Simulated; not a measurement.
# TmP, PBE +U: a self-consistent calculation at fixed positions

Program: an electronic-structure code (development build), plane waves with its own PAW datasets. The cell is a known structure type with other elements put in, at an estimated volume. It was generated, and needn't be a real material.

## Input

Lengths are in Å, energies in eV and positions fractional. Keys for the starting density, mixing and convergence are left out.

```yaml
crystal:
  lattice:
    - [0.0, 2.73387691, 2.73387691]
    - [2.73387691, 0.0, 2.73387691]
    - [2.73387691, 2.73387691, 0.0]
  symmetry: { detect: false, time_reversal: true }
  atoms:
    - { symbol: Tm, position: [0.0, 0.0, 0.0], spin: 2.0 }
    - { symbol: P, position: [0.5, 0.5, 0.5] }
kpoints:
  mp_grid: { grid: [6, 6, 6], shift: [0.0, 0.0, 0.0] }
magnetization:
  spin_polarized: true
scf:
  occupations: { method: fermi_dirac, width: 0.0161 }
hamiltonian:
  pseudopotentials: { kind: paw }
  xc: pbe
  hubbard:
    projectors: all-electron-ortho-atomic
    sites: [{ species: Tm, l: f, u_eff: 5.99 }]
basis:
  ecutwfc: 420
```

## Result

- Free energy: -13669.1379 eV per cell, -6834.5690 eV per atom (its zero depends on the PAW datasets)
- Energy extrapolated to zero smearing: -13669.1376 eV per cell
- Valence electrons: 28
- k-points at the start of the run: 112
- Spin: collinear
- Total spin moment of the cell: about 2.0 μB

Electrons near each atom are the smooth valence density's integral over a sphere (radii in Å: Tm 1.40, P 1.39). The spheres may overlap, only waves up to 11 Å⁻¹ are summed, and the values aren't ionic charges. The spin moments are the program's own, from other spheres that don't overlap.

| Atom | Electrons | Spin moment, μB |
|---|---|---|
| Tm 1 | 20.87 | 1.99 |
| P 2 | 4.74 | 0.00 |

Eigenvalues of the Hubbard occupation matrices (spin up; spin down):

- Tm 1 4f: 1.00 1.00 1.00 1.00 1.00 1.00 1.00; 0.02 0.02 1.00 1.00 1.00 1.00 1.00

Long-wave Fourier components of the smooth valence density, as its integral over the cell times exp(-iG·r), in electrons:

| h k l | d, Å | Re | Im |
|---|---|---|---|
| 0 0 1 | 3.157 | 14.0 | 0.00 |
| 0 1 0 | 3.157 | 14.0 | 0.00 |
| 1 0 0 | 3.157 | 14.0 | 0.00 |
| 1 1 1 | 3.157 | 14.0 | 0.00 |
| 0 1 1 | 2.734 | 16.1 | 0.00 |
| 1 0 1 | 2.734 | 16.1 | 0.00 |
| 1 1 0 | 2.734 | 16.2 | 0.00 |
| 0 1 -1 | 1.933 | 11.2 | 0.00 |
| 1 0 -1 | 1.933 | 11.2 | 0.00 |
| 1 1 2 | 1.933 | 11.2 | 0.00 |
| 1 2 1 | 1.933 | 11.2 | 0.00 |
| 1 -1 0 | 1.933 | 11.2 | 0.00 |
| 2 1 1 | 1.933 | 11.2 | 0.00 |
| 0 1 2 | 1.649 | 9.30 | 0.00 |

This state isn't known to be the ground state. An open f shell has many self-consistent states, and a run often ends in a higher one.
